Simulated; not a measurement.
# Y3Pd3Hg3, RPBE: a self-consistent calculation at fixed positions

Program: an electronic-structure code (development build), plane waves with its own PAW datasets. The cell is a known structure type with other elements put in, then strained and with its atoms displaced. It was generated, and needn't be a real material.

## Input

Lengths are in Å, energies in eV and positions fractional. Keys for the starting density, mixing and convergence are left out.

```yaml
crystal:
  lattice:
    - [3.735833, 6.411626, -0.117022]
    - [-3.827558, 6.464583, -0.140821]
    - [0.011898, -0.074423, 3.646601]
  atoms:
    - { symbol: "Y", position: [0.577812, 0.397484, 0.464651] }
    - { symbol: "Y", position: [0.384416, 0.015356, 0.417762] }
    - { symbol: "Y", position: [0.977899, 0.582815, 0.553073] }
    - { symbol: Pd, position: [0.034478, 0.010243, 0.550857] }
    - { symbol: Pd, position: [0.280867, 0.354558, 0.980098] }
    - { symbol: Pd, position: [0.670584, 0.643605, 0.001784] }
    - { symbol: Hg, position: [0.259954, 0.740776, 0.941938] }
    - { symbol: Hg, position: [0.68706, 0.006941, 0.94138] }
    - { symbol: Hg, position: [0.060687, 0.234071, 0.934518] }
kpoints:
  mp_grid: { grid: [3, 3, 5], shift: [0.0, 0.5, 0.0] }
magnetization:
  spin_polarized: false
scf:
  occupations: { method: methfessel_paxton, width: 0.0198 }
  lower_state_search: "off"
hamiltonian:
  pseudopotentials: { kind: paw }
  xc: rpbe
basis:
  ecutwfc: 420
```

## Result

- Free energy: -73992.1282 eV per cell, -8221.3476 eV per atom (its zero depends on the PAW datasets)
- Energy extrapolated to zero smearing: -73992.1281 eV per cell
- Valence electrons: 147
- k-points at the start of the run: 23
- Spin: not polarised

Electrons near each atom are the smooth valence density's integral over a sphere (radii in Å: Y 1.40, Pd 1.40, Hg 1.40). The spheres may overlap, only waves up to 11 Å⁻¹ are summed, and the values aren't ionic charges.

| Atom | Electrons |
|---|---|
| Y 1 | 8.89 |
| Y 2 | 9.13 |
| Y 3 | 9.07 |
| Pd 4 | 17.81 |
| Pd 5 | 17.89 |
| Pd 6 | 17.46 |
| Hg 7 | 18.89 |
| Hg 8 | 18.76 |
| Hg 9 | 19.41 |

Long-wave Fourier components of the smooth valence density, as its integral over the cell times exp(-iG·r), in electrons:

| h k l | d, Å | Re | Im |
|---|---|---|---|
| 0 1 0 | 6.560 | 8.76 | -3.68 |
| 1 0 0 | 6.481 | 7.76 | -13.7 |
| 1 1 0 | 6.434 | -1.52 | -8.30 |
| 1 -1 0 | 3.781 | 18.0 | 14.9 |
| 1 2 0 | 3.753 | 13.6 | 17.8 |
| 2 1 0 | 3.709 | 5.23 | -24.2 |
| 0 0 1 | 3.644 | 36.0 | 19.3 |
| 0 2 0 | 3.280 | 3.54 | -7.66 |
| 2 0 0 | 3.240 | -10.6 | -25.4 |
| 1 1 -1 | 3.227 | -14.2 | -2.61 |
| 0 1 -1 | 3.221 | -10.3 | -3.01 |
| 2 2 0 | 3.217 | 3.55 | -8.31 |
| 1 0 -1 | 3.197 | -13.9 | -15.4 |
| 1 0 1 | 3.156 | -7.43 | 7.10 |

This state isn't known to be the ground state.
